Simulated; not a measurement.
# Ag2Te4Ga2, LDA with spin-orbit coupling: a self-consistent calculation at fixed positions

Program: an electronic-structure code (development build), plane waves with its own PAW datasets. The cell matches entry 1509354 of the Crystallography Open Database, at 1.034 times its volume per atom.

## Input

Lengths are in Å, energies in eV and positions fractional. Keys for the starting density, mixing and convergence are left out.

```yaml
crystal:
  lattice:
    - [-3.17939614, 3.17939614, 6.03721214]
    - [3.17939614, -3.17939614, 6.03721214]
    - [3.17939614, 3.17939614, -6.03721214]
  atoms:
    - { symbol: Ag, position: [0.0, 0.0, 0.0] }
    - { symbol: Ag, position: [0.75, 0.25, 0.5] }
    - { symbol: Te, position: [0.375, 0.385, 0.51] }
    - { symbol: Te, position: [0.615, 0.125, 0.99] }
    - { symbol: Te, position: [0.875, 0.865, 0.49] }
    - { symbol: Te, position: [0.135, 0.625, 0.01] }
    - { symbol: Ga, position: [0.5, 0.5, 0.0] }
    - { symbol: Ga, position: [0.25, 0.75, 0.5] }
kpoints:
  mp_grid: { grid: [3, 3, 4], shift: [0.0, 0.0, 0.0] }
magnetization:
  noncollinear: true
  spin_orbit: true
scf:
  occupations: { method: fermi_dirac }
hamiltonian:
  pseudopotentials: { kind: paw_fr }
  xc: lda
basis:
  ecutwfc: 420
```

## Result

- Free energy: -49655.7166 eV per cell, -6206.9646 eV per atom (its zero depends on the PAW datasets)
- Energy extrapolated to zero smearing: -49655.7098 eV per cell
- Valence electrons: 128
- k-points at the start of the run: 14
- Spin: spinor wavefunctions, with every site's spin moment under 0.01 μB

Electrons near each atom are the smooth valence density's integral over a sphere (radii in Å: Ag 1.40, Te 1.40, Ga 1.40). The spheres may overlap, only waves up to 11 Å⁻¹ are summed, and the values aren't ionic charges.

| Atom | Electrons |
|---|---|
| Ag 1 | 18.13 |
| Ag 2 | 18.13 |
| Te 3 | 14.17 |
| Te 4 | 14.17 |
| Te 5 | 14.17 |
| Te 6 | 14.17 |
| Ga 7 | 12.00 |
| Ga 8 | 12.00 |

Long-wave Fourier components of the smooth valence density, as its integral over the cell times exp(-iG·r), in electrons:

| h k l | d, Å | Re | Im |
|---|---|---|---|
| 0 1 0 | 5.626 | 4.13 | -4.14 |
| 0 1 -1 | 5.626 | 4.14 | 4.14 |
| 1 0 0 | 5.626 | 4.14 | 4.13 |
| 1 0 -1 | 5.626 | 4.14 | -4.14 |
| 1 1 -2 | 3.606 | 48.1 | 43.2 |
| 2 0 -1 | 3.606 | 48.1 | -43.2 |
| 0 2 -1 | 3.606 | 48.1 | -43.2 |
| 1 1 0 | 3.606 | 48.1 | 43.2 |
| 2 1 -2 | 3.401 | 5.06 | 5.06 |
| 1 2 -2 | 3.401 | 5.06 | -5.06 |
| 2 1 -1 | 3.401 | 5.06 | -5.06 |
| 1 2 -1 | 3.401 | 5.06 | 5.06 |
| 1 -1 1 | 3.179 | 5.63 | 0.00 |
| 1 -1 -1 | 3.179 | 5.63 | 0.00 |

This state isn't known to be the ground state.
